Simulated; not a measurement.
# Rh3NbRu2Sb2S2, a composed functional +U: a self-consistent calculation at fixed positions

Program: an electronic-structure code (development build), plane waves with its own PAW datasets. The cell is a stack of two films. It was generated, and needn't be a real material.

## Input

Lengths are in Å, energies in eV and positions fractional. Keys for the starting density, mixing and convergence are left out.

```yaml
crystal:
  lattice:
    - [5.046663, 0.098885, -0.052633]
    - [-0.071486, -3.738374, 0.052453]
    - [-0.089714, -0.123674, 8.815349]
  atoms:
    - { symbol: Rh, position: [0.200041, 0.034738, 0.077024] }
    - { symbol: Rh, position: [0.459172, 0.45907, 0.248429] }
    - { symbol: Rh, position: [0.647653, 0.969912, 0.077498] }
    - { symbol: Nb, position: [0.972795, 0.529994, 0.252226] }
    - { symbol: Ru, position: [0.730116, 0.066731, 0.826347] }
    - { symbol: Ru, position: [0.207581, 0.586431, 0.511695] }
    - { symbol: Sb, position: [0.489985, 0.062965, 0.427533] }
    - { symbol: Sb, position: [0.4276, 0.56061, 0.745731] }
    - { symbol: S, position: [0.889707, 0.043475, 0.598129] }
    - { symbol: S, position: [0.980101, 0.566734, 0.907462] }
kpoints:
  mp_grid: { grid: [4, 5, 2], shift: [0.5, 0.0, 0.0] }
magnetization:
  spin_polarized: false
scf:
  occupations: { method: fermi_dirac, width: 0.1188 }
  lower_state_search: "off"
hamiltonian:
  pseudopotentials: { kind: paw }
  xc:
    exchange: { pbe: { weight: 1.0, kappa: 0.92, mu: 0.1618 } }
    correlation: pbesol
  hubbard:
    projectors: all-electron-ortho-atomic
    sites:
      - { species: Nb, l: d, u_eff: 1.31 }
      - { species: Rh, l: d, u_eff: 2.01 }
      - { species: Ru, l: d, u_eff: 1.72 }
basis:
  ecutwfc: 420
```

## Result

- Free energy: -49986.7761 eV per cell, -4998.6776 eV per atom (its zero depends on the PAW datasets)
- Energy extrapolated to zero smearing: -49986.6054 eV per cell
- Valence electrons: 138
- k-points at the start of the run: 20
- Spin: not polarised

Electrons near each atom are the smooth valence density's integral over a sphere (radii in Å: Rh 1.40, Nb 1.40, Ru 1.40, Sb 1.40, S 1.32). The spheres may overlap, only waves up to 11 Å⁻¹ are summed, and the values aren't ionic charges.

| Atom | Electrons |
|---|---|
| Rh 1 | 16.57 |
| Rh 2 | 17.12 |
| Rh 3 | 16.74 |
| Nb 4 | 11.37 |
| Ru 5 | 15.93 |
| Ru 6 | 15.80 |
| Sb 7 | 13.86 |
| Sb 8 | 13.47 |
| S 9 | 5.56 |
| S 10 | 5.50 |

Eigenvalues of the Hubbard occupation matrices (for one spin):

- Rh 1 4d: 0.75 0.81 0.83 0.86 0.92
- Rh 2 4d: 0.81 0.81 0.84 0.87 0.92
- Rh 3 4d: 0.79 0.81 0.82 0.87 0.89
- Nb 4 4d: 0.31 0.36 0.40 0.43 0.51
- Ru 5 4d: 0.62 0.63 0.81 0.81 0.90
- Ru 6 4d: 0.62 0.72 0.81 0.83 0.90

Long-wave Fourier components of the smooth valence density, as its integral over the cell times exp(-iG·r), in electrons:

| h k l | d, Å | Re | Im |
|---|---|---|---|
| 0 0 1 | 8.811 | 7.54 | -14.6 |
| 1 0 0 | 5.043 | -21.4 | -6.51 |
| 1 0 -1 | 4.415 | 13.6 | 11.6 |
| 0 0 2 | 4.406 | -3.82 | -5.84 |
| 1 0 1 | 4.340 | -6.51 | 18.5 |
| 0 1 0 | 3.735 | 4.98 | -0.38 |
| 0 1 1 | 3.473 | 18.0 | 0.49 |
| 0 1 -1 | 3.405 | 25.3 | -6.34 |
| 1 0 -2 | 3.351 | 20.1 | -6.02 |
| 1 0 2 | 3.286 | 0.38 | -15.7 |
| 1 -1 0 | 3.058 | -9.87 | 16.7 |
| 1 1 0 | 2.948 | 1.63 | 25.5 |
| 0 0 3 | 2.937 | -17.4 | -15.4 |
| 1 -1 -1 | 2.920 | 27.7 | -1.13 |

This state isn't known to be the ground state.
